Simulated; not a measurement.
# Bi2Ba2Ag2SrCd2Sb2, a composed functional: a self-consistent calculation at fixed positions

Program: an electronic-structure code (development build), plane waves with its own PAW datasets. The cell is a stack of two films. It was generated, and needn't be a real material.

## Input

Lengths are in Å, energies in eV and positions fractional. Keys for the starting density, mixing and convergence are left out.

```yaml
crystal:
  lattice:
    - [8.469985, -0.369056, -0.085607]
    - [-0.210149, 4.770783, -0.045497]
    - [-0.092974, -0.086775, 9.582457]
  atoms:
    - { symbol: Bi, position: [0.412068, 0.379815, 0.421627] }
    - { symbol: Bi, position: [0.922433, 0.357235, 0.112252] }
    - { symbol: Ba, position: [0.943181, 0.410243, 0.432943] }
    - { symbol: Ba, position: [0.414423, 0.395106, 0.094621] }
    - { symbol: Ag, position: [0.681804, 0.887723, 0.250261] }
    - { symbol: Ag, position: [0.178862, 0.874278, 0.264211] }
    - { symbol: Sr, position: [0.518172, 0.423649, 0.731819] }
    - { symbol: Cd, position: [0.143717, 0.915087, 0.848988] }
    - { symbol: Cd, position: [0.876215, 0.883729, 0.605732] }
    - { symbol: Sb, position: [0.766883, 0.942913, 0.880172] }
    - { symbol: Sb, position: [0.241377, 0.93891, 0.588321] }
kpoints:
  mp_grid: { grid: [2, 4, 2], shift: [0.5, 0.5, 0.5] }
magnetization:
  spin_polarized: false
scf:
  occupations: { method: cold, width: 0.0286 }
  lower_state_search: "off"
hamiltonian:
  pseudopotentials: { kind: paw }
  xc:
    exchange: { pbe: { weight: 1.0, kappa: 0.581, mu: 0.1425 } }
    correlation: { pbe: { weight: 1.0, beta: 0.0878 } }
basis:
  ecutwfc: 420
```

## Result

- Free energy: -83905.5209 eV per cell, -7627.7746 eV per atom (its zero depends on the PAW datasets)
- Energy extrapolated to zero smearing: -83905.5199 eV per cell
- Valence electrons: 168
- k-points at the start of the run: 8
- Spin: not polarised

Electrons near each atom are the smooth valence density's integral over a sphere (radii in Å: Bi 1.40, Ba 1.40, Ag 1.40, Sr 1.40, Cd 1.40, Sb 1.40). The spheres may overlap, only waves up to 11 Å⁻¹ are summed, and the values aren't ionic charges.

| Atom | Electrons |
|---|---|
| Bi 1 | 12.86 |
| Bi 2 | 12.73 |
| Ba 3 | 7.45 |
| Ba 4 | 7.37 |
| Ag 5 | 17.86 |
| Ag 6 | 17.89 |
| Sr 7 | 8.02 |
| Cd 8 | 18.66 |
| Cd 9 | 18.81 |
| Sb 10 | 13.01 |
| Sb 11 | 13.11 |

Long-wave Fourier components of the smooth valence density, as its integral over the cell times exp(-iG·r), in electrons:

| h k l | d, Å | Re | Im |
|---|---|---|---|
| 0 0 1 | 9.580 | -10.7 | -7.14 |
| 1 0 0 | 8.444 | 20.1 | -2.60 |
| 1 0 -1 | 6.402 | 2.88 | -0.27 |
| 1 0 1 | 6.269 | 4.14 | 17.2 |
| 0 0 2 | 4.790 | -19.4 | -0.57 |
| 0 1 0 | 4.756 | 41.0 | 23.3 |
| 1 -1 0 | 4.309 | 24.9 | -16.5 |
| 0 1 -1 | 4.294 | 6.05 | -20.8 |
| 0 1 1 | 4.227 | -6.83 | 10.5 |
| 2 0 0 | 4.222 | -21.6 | 3.21 |
| 1 0 -2 | 4.204 | -5.64 | 6.41 |
| 1 0 2 | 4.129 | 13.7 | -7.43 |
| 1 1 0 | 3.997 | 23.2 | 14.8 |
| 1 -1 1 | 3.941 | 4.45 | 30.0 |

This state isn't known to be the ground state.
